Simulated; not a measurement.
# Zn2Mg2K, r2SCAN: a self-consistent calculation at fixed positions

Program: an electronic-structure code (development build), plane waves with its own PAW datasets. The cell is a known structure type with other elements put in, at an estimated volume. It was generated, and needn't be a real material.

## Input

Lengths are in Å, energies in eV and positions fractional. Keys for the starting density, mixing and convergence are left out.

```yaml
crystal:
  lattice:
    - [2.194279, 3.800599, 0.0]
    - [-2.194279, 3.800599, 0.0]
    - [0.0, 0.0, 7.422623]
  atoms:
    - { symbol: Zn, position: [0.3333, 0.3334, 0.2641] }
    - { symbol: Zn, position: [0.6667, 0.6666, 0.7359] }
    - { symbol: Mg, position: [0.3333, 0.3334, 0.6274] }
    - { symbol: Mg, position: [0.6667, 0.6666, 0.3726] }
    - { symbol: K, position: [0.0, 0.0, 0.0] }
kpoints:
  mp_grid: { grid: [5, 5, 3], shift: [0.0, 0.0, 0.5] }
magnetization:
  spin_polarized: false
scf:
  occupations: { method: fermi_dirac, width: 0.0376 }
  lower_state_search: "off"
hamiltonian:
  pseudopotentials: { kind: paw }
  xc: r2scan
basis:
  ecutwfc: 500
```

## Result

- Free energy: -12045.0395 eV per cell, -2409.0079 eV per atom (its zero depends on the PAW datasets)
- Energy extrapolated to zero smearing: -12045.0340 eV per cell
- Valence electrons: 53
- k-points at the start of the run: 24
- Spin: not polarised

Electrons near each atom are the smooth valence density's integral over a sphere (radii in Å: Zn 1.40, Mg 1.40, K 1.40). The spheres may overlap, only waves up to 11 Å⁻¹ are summed, and the values aren't ionic charges.

| Atom | Electrons |
|---|---|
| Zn 1 | 11.23 |
| Zn 2 | 11.23 |
| Mg 3 | 8.98 |
| Mg 4 | 8.98 |
| K 5 | 7.95 |

Long-wave Fourier components of the smooth valence density, as its integral over the cell times exp(-iG·r), in electrons:

| h k l | d, Å | Re | Im |
|---|---|---|---|
| 0 0 1 | 7.423 | -6.94 | 0.00 |
| 0 1 0 | 3.801 | -11.2 | 0.00 |
| 1 0 0 | 3.801 | -11.2 | 0.00 |
| 1 1 0 | 3.801 | -11.2 | 0.00 |
| 0 0 2 | 3.711 | -13.0 | 0.00 |
| 0 1 1 | 3.383 | 5.27 | 0.00 |
| 0 1 -1 | 3.383 | 17.8 | 0.00 |
| 1 0 1 | 3.383 | 5.26 | 0.00 |
| 1 0 -1 | 3.383 | 17.8 | 0.00 |
| 1 1 1 | 3.383 | 17.8 | 0.00 |
| 1 1 -1 | 3.383 | 5.26 | 0.00 |
| 0 1 2 | 2.655 | 3.27 | 0.00 |
| 0 1 -2 | 2.655 | 21.5 | 0.00 |
| 1 0 2 | 2.655 | 3.26 | 0.00 |

This state isn't known to be the ground state.
